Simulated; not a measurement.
# ISi2, a composed functional: a self-consistent calculation at fixed positions

Program: an electronic-structure code (development build), plane waves with its own PAW datasets. The cell is a known structure type with other elements put in, at an estimated volume. It was generated, and needn't be a real material.

## Input

Lengths are in Å, energies in eV and positions fractional. Keys for the starting density, mixing and convergence are left out.

```yaml
crystal:
  lattice:
    - [2.154072, 3.730962, 0.0]
    - [-2.154072, 3.730962, 0.0]
    - [0.0, 0.0, 4.801475]
  atoms:
    - { symbol: I, position: [0.0, 0.0, 0.0] }
    - { symbol: Si, position: [0.3333, 0.3334, 0.5] }
    - { symbol: Si, position: [0.6666, 0.6667, 0.5] }
kpoints:
  mp_grid: { grid: [5, 5, 4], shift: [0.0, 0.0, 0.0] }
magnetization:
  spin_polarized: false
scf:
  occupations: { method: tetrahedron }
  lower_state_search: "off"
hamiltonian:
  pseudopotentials: { kind: paw }
  xc: { exchange: r2scan, correlation: pbe }
basis:
  ecutwfc: 500
```

## Result

- Free energy: -8803.9781 eV per cell, -2934.6594 eV per atom (its zero depends on the PAW datasets)
- Valence electrons: 25
- k-points at the start of the run: 27
- Spin: not polarised

Electrons near each atom are the smooth valence density's integral over a sphere (radii in Å: I 1.40, Si 1.40). The spheres may overlap, only waves up to 11 Å⁻¹ are summed, and the values aren't ionic charges.

| Atom | Electrons |
|---|---|
| I 1 | 15.03 |
| Si 2 | 3.06 |
| Si 3 | 3.06 |

Long-wave Fourier components of the smooth valence density, as its integral over the cell times exp(-iG·r), in electrons:

| h k l | d, Å | Re | Im |
|---|---|---|---|
| 0 0 1 | 4.801 | 8.86 | 0.00 |
| 0 1 0 | 3.731 | 10.2 | 0.00 |
| 1 0 0 | 3.731 | 10.2 | 0.00 |
| 1 1 0 | 3.731 | 10.2 | 0.00 |
| 0 1 1 | 2.946 | 10.9 | 0.00 |
| 0 1 -1 | 2.946 | 10.9 | 0.00 |
| 1 0 1 | 2.946 | 10.9 | 0.00 |
| 1 0 -1 | 2.946 | 10.9 | 0.00 |
| 1 1 1 | 2.946 | 10.9 | 0.00 |
| 1 1 -1 | 2.946 | 10.9 | 0.00 |
| 0 0 2 | 2.401 | 9.09 | 0.00 |
| 1 -1 0 | 2.154 | 7.12 | 0.00 |
| 1 2 0 | 2.154 | 7.12 | 0.00 |
| 2 1 0 | 2.154 | 7.12 | 0.00 |

This state isn't known to be the ground state.
